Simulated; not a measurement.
# O6TlCs3, revPBE: a self-consistent calculation at fixed positions

Program: an electronic-structure code (development build), plane waves with its own PAW datasets. The cell is a known structure type with other elements put in, at an estimated volume. It was generated, and needn't be a real material.

## Input

Lengths are in Å, energies in eV and positions fractional. Keys for the starting density, mixing and convergence are left out.

```yaml
crystal:
  lattice:
    - [0.0, 6.566021, 0.0]
    - [6.566021, 0.0, 0.0]
    - [3.28301, 3.28301, -4.661004]
  atoms:
    - { symbol: O, position: [0.0, 0.29, 0.0] }
    - { symbol: O, position: [0.29, 0.0, 0.0] }
    - { symbol: O, position: [0.0, 0.71, 0.0] }
    - { symbol: O, position: [0.71, 0.0, 0.0] }
    - { symbol: Tl, position: [0.0, 0.0, 0.0] }
    - { symbol: O, position: [0.21, 0.21, 0.58] }
    - { symbol: O, position: [0.79, 0.79, 0.42] }
    - { symbol: Cs, position: [0.5, 0.5, 0.0] }
    - { symbol: Cs, position: [0.75, 0.25, 0.5] }
    - { symbol: Cs, position: [0.25, 0.75, 0.5] }
kpoints:
  mp_grid: { grid: [4, 4, 4], shift: [0.0, 0.0, 0.5] }
magnetization:
  spin_polarized: false
scf:
  occupations: { method: gaussian, width: 0.0134 }
  lower_state_search: "off"
hamiltonian:
  pseudopotentials: { kind: paw }
  xc: revpbe
basis:
  ecutwfc: 420
```

## Result

- Free energy: -31884.8055 eV per cell, -3188.4806 eV per atom (its zero depends on the PAW datasets)
- Energy extrapolated to zero smearing: -31884.8043 eV per cell
- Valence electrons: 76
- k-points at the start of the run: 11
- Spin: not polarised

Electrons near each atom are the smooth valence density's integral over a sphere (radii in Å: O 0.95, Tl 1.40, Cs 1.40). The spheres may overlap, only waves up to 11 Å⁻¹ are summed, and the values aren't ionic charges.

| Atom | Electrons |
|---|---|
| O 1 | 5.55 |
| O 2 | 5.55 |
| O 3 | 5.55 |
| O 4 | 5.55 |
| Tl 5 | 12.74 |
| O 6 | 5.53 |
| O 7 | 5.53 |
| Cs 8 | 6.71 |
| Cs 9 | 6.73 |
| Cs 10 | 6.73 |

Long-wave Fourier components of the smooth valence density, as its integral over the cell times exp(-iG·r), in electrons:

| h k l | d, Å | Re | Im |
|---|---|---|---|
| 0 1 0 | 5.368 | 15.1 | 0.00 |
| 0 1 1 | 5.368 | 15.1 | 0.00 |
| 1 0 0 | 5.368 | 15.1 | 0.00 |
| 1 0 1 | 5.368 | 15.1 | 0.00 |
| 0 0 1 | 4.661 | 15.9 | 0.00 |
| 1 -1 0 | 4.643 | 9.28 | 0.00 |
| 1 1 1 | 4.643 | 9.28 | 0.00 |
| 1 1 0 | 3.289 | 4.98 | 0.00 |
| 1 1 2 | 3.289 | 4.98 | 0.00 |
| 1 -1 1 | 3.289 | 4.98 | 0.00 |
| 1 -1 -1 | 3.289 | 4.98 | 0.00 |
| 0 2 1 | 3.283 | 28.4 | 0.00 |
| 2 0 1 | 3.283 | 28.4 | 0.00 |
| 0 1 -1 | 2.809 | 4.07 | 0.00 |

This state isn't known to be the ground state.
